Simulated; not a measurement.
# Dy3Pb2Pd4, PBE +U: a self-consistent calculation at fixed positions

Program: an electronic-structure code (development build), plane waves with its own PAW datasets. The cell is a crystal's, with a point defect. It was generated, and needn't be a real material.

## Input

Lengths are in Å, energies in eV and positions fractional. Keys for the starting density, mixing and convergence are left out.

```yaml
crystal:
  lattice:
    - [7.902768, 0.00754, -0.001194]
    - [0.00754, 7.905974, -0.005889]
    - [-0.000563, -0.002779, 3.732489]
  atoms:
    - { symbol: Dy, position: [0.146898, 0.675855, 0.490788] }
    - { symbol: Dy, position: [0.365497, 0.179458, 0.506524] }
    - { symbol: Dy, position: [0.862195, 0.329977, 0.607151] }
    - { symbol: Pb, position: [0.981768, 0.010643, 0.954747] }
    - { symbol: Pb, position: [0.513752, 0.494375, 0.98914] }
    - { symbol: Pd, position: [0.38524, 0.85703, 0.015939] }
    - { symbol: Pd, position: [0.151283, 0.362537, 0.999907] }
    - { symbol: Pd, position: [0.64652, 0.162719, 0.078089] }
    - { symbol: Pd, position: [0.897636, 0.593757, 0.016392] }
kpoints:
  mp_grid: { grid: [3, 3, 5], shift: [0.5, 0.5, 0.5] }
magnetization:
  spin_polarized: false
scf:
  occupations: { method: cold, width: 0.0699 }
hamiltonian:
  pseudopotentials: { kind: paw }
  xc: pbe
  hubbard:
    projectors: all-electron-ortho-atomic
    sites:
      - { species: Dy, l: f, u_eff: 3.73 }
      - { species: Pd, l: d, u_eff: 2.11 }
basis:
  ecutwfc: 420
```

## Result

- Free energy: -83505.1730 eV per cell, -9278.3526 eV per atom (its zero depends on the PAW datasets)
- Energy extrapolated to zero smearing: -83505.1797 eV per cell
- Valence electrons: 160
- k-points at the start of the run: 23
- Spin: not polarised

Electrons near each atom are the smooth valence density's integral over a sphere (radii in Å: Dy 1.40, Pb 1.40, Pd 1.40). The spheres may overlap, only waves up to 11 Å⁻¹ are summed, and the values aren't ionic charges.

| Atom | Electrons |
|---|---|
| Dy 1 | 17.95 |
| Dy 2 | 17.94 |
| Dy 3 | 18.09 |
| Pb 4 | 12.02 |
| Pb 5 | 12.02 |
| Pd 6 | 17.17 |
| Pd 7 | 17.41 |
| Pd 8 | 17.36 |
| Pd 9 | 17.40 |

Eigenvalues of the Hubbard occupation matrices (for one spin):

- Dy 1 4f: 0.00 0.00 0.90 0.99 0.99 0.99 1.00
- Dy 2 4f: 0.00 0.01 0.90 0.99 0.99 0.99 0.99
- Dy 3 4f: 0.00 0.01 0.89 0.98 0.98 0.99 0.99
- Pd 6 4d: 0.94 0.95 0.96 0.96 0.97
- Pd 7 4d: 0.93 0.94 0.95 0.95 0.96
- Pd 8 4d: 0.93 0.94 0.94 0.96 0.96
- Pd 9 4d: 0.93 0.94 0.94 0.95 0.96

Long-wave Fourier components of the smooth valence density, as its integral over the cell times exp(-iG·r), in electrons:

| h k l | d, Å | Re | Im |
|---|---|---|---|
| 0 1 0 | 7.906 | -14.9 | -22.2 |
| 1 0 0 | 7.903 | 11.2 | -13.2 |
| 1 1 0 | 5.595 | -5.05 | 3.49 |
| 1 -1 0 | 5.584 | -37.0 | -13.0 |
| 0 2 0 | 3.953 | -13.9 | -9.32 |
| 2 0 0 | 3.951 | 7.77 | 16.3 |
| 0 0 1 | 3.732 | 30.0 | 2.89 |
| 1 2 0 | 3.538 | 14.0 | 12.8 |
| 2 1 0 | 3.537 | 0.47 | 16.7 |
| 1 -2 0 | 3.533 | -4.71 | 9.54 |
| 2 -1 0 | 3.532 | 1.10 | -0.78 |
| 0 1 -1 | 3.377 | -5.50 | 10.9 |
| 1 0 -1 | 3.375 | -2.85 | 2.29 |
| 1 0 1 | 3.375 | -7.48 | 22.3 |

This state isn't known to be the ground state.
